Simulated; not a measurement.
# PrKS2Tm2H4, PBE: a self-consistent calculation at fixed positions

Program: an electronic-structure code (development build), plane waves with its own PAW datasets. The cell is a stack of two films. It was generated, and needn't be a real material.

## Input

Lengths are in Å, energies in eV and positions fractional. Keys for the starting density, mixing and convergence are left out.

```yaml
crystal:
  lattice:
    - [3.876556, 0.014403, -0.010555]
    - [1.950751, 3.368609, 0.011675]
    - [-0.038842, 0.072036, 14.086562]
  atoms:
    - { symbol: Pr, position: [0.137394, 0.128621, 0.524907] }
    - { symbol: K, position: [0.791276, 0.79299, 0.234763] }
    - { symbol: S, position: [0.132749, 0.128087, 0.063964] }
    - { symbol: S, position: [0.476792, 0.457133, 0.406016] }
    - { symbol: Tm, position: [0.161907, 0.528965, 0.702651] }
    - { symbol: Tm, position: [0.502849, 0.869777, 0.878075] }
    - { symbol: H, position: [0.49434, 0.875508, 0.747735] }
    - { symbol: H, position: [0.825138, 0.198707, 0.92194] }
    - { symbol: H, position: [0.821554, 0.212641, 0.658974] }
    - { symbol: H, position: [0.156497, 0.53197, 0.83408] }
kpoints:
  mp_grid: { grid: [5, 5, 2], shift: [0.5, 0.0, 0.0] }
magnetization:
  spin_polarized: false
scf:
  occupations: { method: fermi_dirac }
  lower_state_search: "off"
hamiltonian:
  pseudopotentials: { kind: paw }
  xc: pbe
basis:
  ecutwfc: 420
```

## Result

- Free energy: -36167.6133 eV per cell, -3616.7613 eV per atom (its zero depends on the PAW datasets)
- Energy extrapolated to zero smearing: -36167.0688 eV per cell
- Valence electrons: 84
- k-points at the start of the run: 26
- Spin: not polarised

Electrons near each atom are the smooth valence density's integral over a sphere (radii in Å: Pr 1.40, K 1.40, S 1.32, Tm 1.40, H 0.66). The spheres may overlap, only waves up to 11 Å⁻¹ are summed, and the values aren't ionic charges.

| Atom | Electrons |
|---|---|
| Pr 1 | 10.51 |
| K 2 | 7.83 |
| S 3 | 5.04 |
| S 4 | 5.36 |
| Tm 5 | 21.05 |
| Tm 6 | 20.90 |
| H 7 | 0.74 |
| H 8 | 0.61 |
| H 9 | 0.68 |
| H 10 | 0.73 |

Long-wave Fourier components of the smooth valence density, as its integral over the cell times exp(-iG·r), in electrons:

| h k l | d, Å | Re | Im |
|---|---|---|---|
| 0 0 1 | 14.086 | -0.42 | 28.0 |
| 0 0 2 | 7.043 | -9.56 | 6.11 |
| 0 0 3 | 4.695 | -5.06 | 4.27 |
| 0 0 4 | 3.522 | -3.04 | 14.8 |
| 1 1 0 | 3.369 | -19.8 | -1.98 |
| 0 1 0 | 3.361 | 0.19 | 12.0 |
| 1 0 0 | 3.347 | -2.95 | -15.5 |
| 0 1 1 | 3.277 | 6.64 | 3.83 |
| 1 1 1 | 3.277 | -11.9 | -20.5 |
| 1 1 -1 | 3.276 | -5.62 | 0.39 |
| 1 0 -1 | 3.264 | -31.4 | 10.6 |
| 0 1 -1 | 3.262 | 19.1 | 18.8 |
| 1 0 1 | 3.249 | 4.12 | 4.72 |
| 0 1 2 | 3.046 | 4.67 | 0.75 |

This state isn't known to be the ground state.
